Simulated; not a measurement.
# NdBi2O4Br, PBE: a self-consistent calculation at fixed positions

Program: an electronic-structure code (development build), plane waves with its own PAW datasets. The cell is strained, with displaced atoms. It was generated, and needn't be a real material.

## Input

Lengths are in Å, energies in eV and positions fractional. Keys for the starting density, mixing and convergence are left out.

```yaml
crystal:
  lattice:
    - [3.808061, 0.051699, -0.080904]
    - [0.051699, 3.882234, -0.037551]
    - [-0.189904, -0.088144, 8.680851]
  atoms:
    - { symbol: Nd, position: [0.995434, 0.999189, 0.002363] }
    - { symbol: Bi, position: [0.506857, 0.494581, 0.725207] }
    - { symbol: Bi, position: [0.513324, 0.500154, 0.276518] }
    - { symbol: O, position: [0.505925, 0.006765, 0.836746] }
    - { symbol: O, position: [0.001455, 0.493932, 0.841776] }
    - { symbol: O, position: [0.50517, 0.996367, 0.162014] }
    - { symbol: O, position: [0.008693, 0.514343, 0.164454] }
    - { symbol: Br, position: [0.003861, 0.006118, 0.501894] }
kpoints:
  mp_grid: { grid: [5, 5, 2], shift: [0.5, 0.0, 0.0] }
magnetization:
  spin_polarized: true
scf:
  occupations: { method: fermi_dirac }
hamiltonian:
  pseudopotentials: { kind: paw }
  xc: pbe
basis:
  ecutwfc: 420
```

## Result

- Free energy: -37181.3271 eV per cell, -4647.6659 eV per atom (its zero depends on the PAW datasets)
- Energy extrapolated to zero smearing: -37181.3019 eV per cell
- Valence electrons: 75
- k-points at the start of the run: 26
- Spin: collinear
- Total spin moment of the cell: about 3.0 μB

Electrons near each atom are the smooth valence density's integral over a sphere (radii in Å: Nd 1.40, Bi 1.40, O 0.95, Br 1.40). The spheres may overlap, only waves up to 11 Å⁻¹ are summed, and the values aren't ionic charges. The spin moments are the program's own, from other spheres that don't overlap.

| Atom | Electrons | Spin moment, μB |
|---|---|---|
| Nd 1 | 11.71 | 2.81 |
| Bi 2 | 12.91 | 0.00 |
| Bi 3 | 12.91 | 0.00 |
| O 4 | 5.76 | -0.02 |
| O 5 | 5.77 | -0.01 |
| O 6 | 5.76 | -0.02 |
| O 7 | 5.77 | -0.01 |
| Br 8 | 6.12 | 0.00 |

Long-wave Fourier components of the smooth valence density, as its integral over the cell times exp(-iG·r), in electrons:

| h k l | d, Å | Re | Im |
|---|---|---|---|
| 0 0 1 | 8.674 | 14.0 | -0.18 |
| 0 0 2 | 4.337 | -15.5 | -0.02 |
| 0 1 0 | 3.881 | -6.69 | -0.27 |
| 1 0 0 | 3.804 | -6.64 | 1.39 |
| 0 1 -1 | 3.568 | 6.12 | 0.28 |
| 1 0 -1 | 3.540 | 7.16 | 0.38 |
| 0 1 1 | 3.518 | 8.32 | 0.32 |
| 1 0 1 | 3.430 | 7.36 | -0.09 |
| 1 0 -2 | 2.922 | 24.0 | -0.59 |
| 0 1 -2 | 2.920 | 22.7 | 0.69 |
| 0 0 3 | 2.891 | -6.88 | 0.11 |
| 0 1 2 | 2.865 | 23.6 | -0.52 |
| 1 0 2 | 2.801 | 22.1 | -0.96 |
| 1 1 0 | 2.753 | 5.46 | 0.26 |

This state isn't known to be the ground state. An open f shell has many self-consistent states, and a run often ends in a higher one.
